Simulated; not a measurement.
# Cu4Te8Se3, a composed functional: a self-consistent calculation at fixed positions

Program: an electronic-structure code (development build), plane waves with its own PAW datasets. The cell is a crystal's, with a point defect. It was generated, and needn't be a real material.

## Input

Lengths are in Å, energies in eV and positions fractional. Keys for the starting density, mixing and convergence are left out.

```yaml
crystal:
  lattice:
    - [7.929708, 0.059968, 0.052972]
    - [0.035413, 4.700912, -0.028366]
    - [-2.626527, -0.084094, 10.605249]
  atoms:
    - { symbol: Cu, position: [0.525208, 0.153594, 0.239144] }
    - { symbol: Cu, position: [0.960349, 0.654517, 0.255341] }
    - { symbol: Cu, position: [0.476299, 0.845763, 0.753177] }
    - { symbol: Cu, position: [0.035153, 0.361899, 0.750496] }
    - { symbol: Te, position: [0.934446, 0.290975, 0.356345] }
    - { symbol: Te, position: [0.559259, 0.767341, 0.137532] }
    - { symbol: Te, position: [0.053105, 0.703394, 0.641524] }
    - { symbol: Te, position: [0.437606, 0.211918, 0.856703] }
    - { symbol: Se, position: [0.31435, 0.907094, 0.400238] }
    - { symbol: Se, position: [0.201347, 0.374504, 0.117362] }
    - { symbol: Se, position: [0.789503, 0.594873, 0.885719] }
    - { symbol: Te, position: [0.641999, 0.493925, 0.358912] }
    - { symbol: Te, position: [0.867215, 0.990607, 0.13117] }
    - { symbol: Te, position: [0.37645, 0.50816, 0.639292] }
    - { symbol: Te, position: [0.147218, 0.979312, 0.856418] }
kpoints:
  mp_grid: { grid: [3, 4, 2], shift: [0.5, 0.0, 0.5] }
magnetization:
  spin_polarized: false
scf:
  occupations: { method: fermi_dirac }
  lower_state_search: "off"
hamiltonian:
  pseudopotentials: { kind: paw }
  xc:
    exchange: { pbe: { weight: 1.0, kappa: 0.534, mu: 0.2365 } }
    correlation: pbe
basis:
  ecutwfc: 420
```

## Result

- Free energy: -98791.6927 eV per cell, -6586.1128 eV per atom (its zero depends on the PAW datasets)
- Energy extrapolated to zero smearing: -98791.5532 eV per cell
- Valence electrons: 252
- k-points at the start of the run: 12
- Spin: not polarised

Electrons near each atom are the smooth valence density's integral over a sphere (radii in Å: Cu 1.40, Te 1.40, Se 1.40). The spheres may overlap, only waves up to 11 Å⁻¹ are summed, and the values aren't ionic charges.

| Atom | Electrons |
|---|---|
| Cu 1 | 19.23 |
| Cu 2 | 19.38 |
| Cu 3 | 19.48 |
| Cu 4 | 19.31 |
| Te 5 | 14.55 |
| Te 6 | 14.38 |
| Te 7 | 14.56 |
| Te 8 | 14.52 |
| Se 9 | 14.72 |
| Se 10 | 14.73 |
| Se 11 | 14.75 |
| Te 12 | 14.48 |
| Te 13 | 14.36 |
| Te 14 | 14.47 |
| Te 15 | 14.39 |

Long-wave Fourier components of the smooth valence density, as its integral over the cell times exp(-iG·r), in electrons:

| h k l | d, Å | Re | Im |
|---|---|---|---|
| 0 0 1 | 10.622 | 12.4 | -8.39 |
| 1 0 0 | 7.710 | 0.83 | -11.9 |
| 1 0 -1 | 7.075 | -36.7 | 8.64 |
| 1 0 1 | 5.644 | 33.3 | 11.6 |
| 0 0 2 | 5.311 | -81.0 | 12.3 |
| 1 0 -2 | 4.947 | 12.7 | 0.47 |
| 0 1 0 | 4.700 | -13.3 | 9.21 |
| 0 1 -1 | 4.318 | 23.6 | 0.57 |
| 0 1 1 | 4.279 | 5.29 | -13.7 |
| 1 1 0 | 4.034 | -36.3 | -15.3 |
| 1 -1 0 | 3.992 | -16.4 | -11.7 |
| 1 0 2 | 3.962 | -12.2 | -5.49 |
| 1 1 -1 | 3.950 | -46.2 | 10.3 |
| 2 0 -1 | 3.930 | -10.1 | -15.4 |

This state isn't known to be the ground state.
